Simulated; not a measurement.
# Lu6Ta3, a composed functional: a self-consistent calculation at fixed positions

Program: an electronic-structure code (development build), plane waves with its own PAW datasets. The cell is a known structure type with other elements put in, at an estimated volume. It was generated, and needn't be a real material.

## Input

Lengths are in Å, energies in eV and positions fractional. Keys for the starting density, mixing and convergence are left out.

```yaml
crystal:
  lattice:
    - [5.370775, 0.0, 0.0]
    - [-2.685387, 4.651228, 0.0]
    - [0.0, 0.0, 7.372578]
  atoms:
    - { symbol: Lu, position: [0.167, 0.334, 0.5] }
    - { symbol: Lu, position: [0.833, 0.167, 0.83333] }
    - { symbol: Lu, position: [0.666, 0.833, 0.16667] }
    - { symbol: Lu, position: [0.833, 0.666, 0.5] }
    - { symbol: Lu, position: [0.167, 0.833, 0.83333] }
    - { symbol: Lu, position: [0.334, 0.167, 0.16667] }
    - { symbol: Ta, position: [0.5, 0.0, 0.5] }
    - { symbol: Ta, position: [0.5, 0.5, 0.83333] }
    - { symbol: Ta, position: [0.0, 0.5, 0.16667] }
kpoints:
  mp_grid: { grid: [4, 4, 3], shift: [0.0, 0.0, 0.0] }
magnetization:
  spin_polarized: false
scf:
  occupations: { method: tetrahedron }
  lower_state_search: "off"
hamiltonian:
  pseudopotentials: { kind: paw }
  xc: { exchange: { slater: 0.63, rpbe: 0.37 }, correlation: lyp }
basis:
  ecutwfc: 420
```

## Result

- Free energy: -116273.0713 eV per cell, -12919.2301 eV per atom (its zero depends on the PAW datasets)
- Valence electrons: 189
- k-points at the start of the run: 8
- Spin: not polarised

Electrons near each atom are the smooth valence density's integral over a sphere (radii in Å: Lu 1.40, Ta 1.40). The spheres may overlap, only waves up to 11 Å⁻¹ are summed, and the values aren't ionic charges.

| Atom | Electrons |
|---|---|
| Lu 1 | 23.30 |
| Lu 2 | 23.30 |
| Lu 3 | 23.30 |
| Lu 4 | 23.30 |
| Lu 5 | 23.30 |
| Lu 6 | 23.30 |
| Ta 7 | 11.30 |
| Ta 8 | 11.29 |
| Ta 9 | 11.29 |

Long-wave Fourier components of the smooth valence density, as its integral over the cell times exp(-iG·r), in electrons:

| h k l | d, Å | Re | Im |
|---|---|---|---|
| 0 1 0 | 4.651 | 11.0 | 0.00 |
| 1 0 0 | 4.651 | 11.0 | 0.00 |
| 1 -1 0 | 4.651 | 11.0 | 0.00 |
| 0 1 1 | 3.934 | 22.3 | 0.00 |
| 0 1 -1 | 3.934 | 22.3 | 0.00 |
| 1 0 1 | 3.934 | -11.2 | 19.4 |
| 1 0 -1 | 3.934 | -11.2 | -19.4 |
| 1 -1 1 | 3.934 | -11.2 | -19.4 |
| 1 -1 -1 | 3.934 | -11.2 | 19.4 |
| 0 1 2 | 2.889 | -21.2 | 0.00 |
| 0 1 -2 | 2.889 | -21.2 | 0.00 |
| 1 0 2 | 2.889 | 10.6 | 18.4 |
| 1 0 -2 | 2.889 | 10.6 | -18.4 |
| 1 -1 2 | 2.889 | 10.6 | -18.4 |

This state isn't known to be the ground state.
